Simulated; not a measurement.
# Si2TbRh3, PBE: a self-consistent calculation at fixed positions

Program: an electronic-structure code (development build), plane waves with its own PAW datasets. The cell is a known structure type with other elements put in, at an estimated volume. It was generated, and needn't be a real material.

## Input

Lengths are in Å, energies in eV and positions fractional. Keys for the starting density, mixing and convergence are left out.

```yaml
crystal:
  lattice:
    - [5.54529123, 0.0, 0.0]
    - [-2.77264562, 4.80236814, 0.0]
    - [0.0, 0.0, 3.57927073]
  atoms:
    - { symbol: Si, position: [0.3333, 0.6667, 0.0] }
    - { symbol: Si, position: [0.6666, 0.3333, 0.0] }
    - { symbol: Tb, position: [0.0, 0.0, 0.0], spin: 6, spin_axis: [0.0, 0.0, 1.0] }
    - { symbol: Rh, position: [0.5, 0.0, 0.5], spin: -1, spin_axis: [0.0, 0.0, 1.0] }
    - { symbol: Rh, position: [0.5, 0.5, 0.5], spin: 1, spin_axis: [0.0, 0.0, 1.0] }
    - { symbol: Rh, position: [0.0, 0.5, 0.5], spin: -1, spin_axis: [0.0, 0.0, 1.0] }
kpoints:
  mp_grid: { grid: [4, 4, 5], shift: [0.0, 0.0, 0.0] }
magnetization:
  noncollinear: true
  spin_orbit: false
scf:
  occupations: { method: fermi_dirac }
hamiltonian:
  pseudopotentials: { kind: paw }
  xc: pbe
basis:
  ecutwfc: 420
```

## Result

- Free energy: -30430.0963 eV per cell, -5071.6827 eV per atom (its zero depends on the PAW datasets)
- Energy extrapolated to zero smearing: -30429.9968 eV per cell
- Valence electrons: 78
- k-points at the start of the run: 30
- Spin: spinor wavefunctions
- Total spin moment of the cell: about (0.0, 0.0, 5.9) μB

Electrons near each atom are the smooth valence density's integral over a sphere (radii in Å: Si 1.40, Tb 1.40, Rh 1.40). The spheres may overlap, only waves up to 11 Å⁻¹ are summed, and the values aren't ionic charges. The spin moments are the program's own, under a smooth weight round each atom that overlaps its neighbours', so an atom can show some of a neighbour's spin and they needn't add up to the total.

| Atom | Electrons | Spin moment (x, y, z), μB |
|---|---|---|
| Si 1 | 4.02 | 0.00, 0.00, 0.00 |
| Si 2 | 4.02 | 0.00, 0.00, 0.00 |
| Tb 3 | 16.68 | 0.00, 0.00, 5.61 |
| Rh 4 | 16.62 | 0.00, 0.00, 0.00 |
| Rh 5 | 16.62 | 0.00, 0.00, 0.00 |
| Rh 6 | 16.62 | 0.00, 0.00, 0.00 |

Long-wave Fourier components of the smooth valence density, as its integral over the cell times exp(-iG·r), in electrons:

| h k l | d, Å | Re | Im |
|---|---|---|---|
| 0 1 0 | 4.802 | -1.39 | 0.00 |
| 1 -1 0 | 4.802 | -1.39 | 0.00 |
| 1 0 0 | 4.802 | -1.39 | 0.00 |
| 0 0 1 | 3.579 | -20.3 | 0.00 |
| 0 1 1 | 2.870 | 20.5 | 0.00 |
| 0 1 -1 | 2.870 | 20.5 | 0.00 |
| 1 -1 1 | 2.870 | 20.5 | 0.00 |
| 1 -1 -1 | 2.870 | 20.5 | 0.00 |
| 1 0 1 | 2.870 | 20.5 | 0.00 |
| 1 0 -1 | 2.870 | 20.5 | 0.00 |
| 1 -2 0 | 2.773 | 2.31 | 0.00 |
| 1 1 0 | 2.773 | 2.31 | 0.00 |
| 2 -1 0 | 2.773 | 2.31 | 0.00 |
| 0 2 0 | 2.401 | 34.6 | 0.00 |

This state isn't known to be the ground state. An open f shell has many self-consistent states, and a run often ends in a higher one.
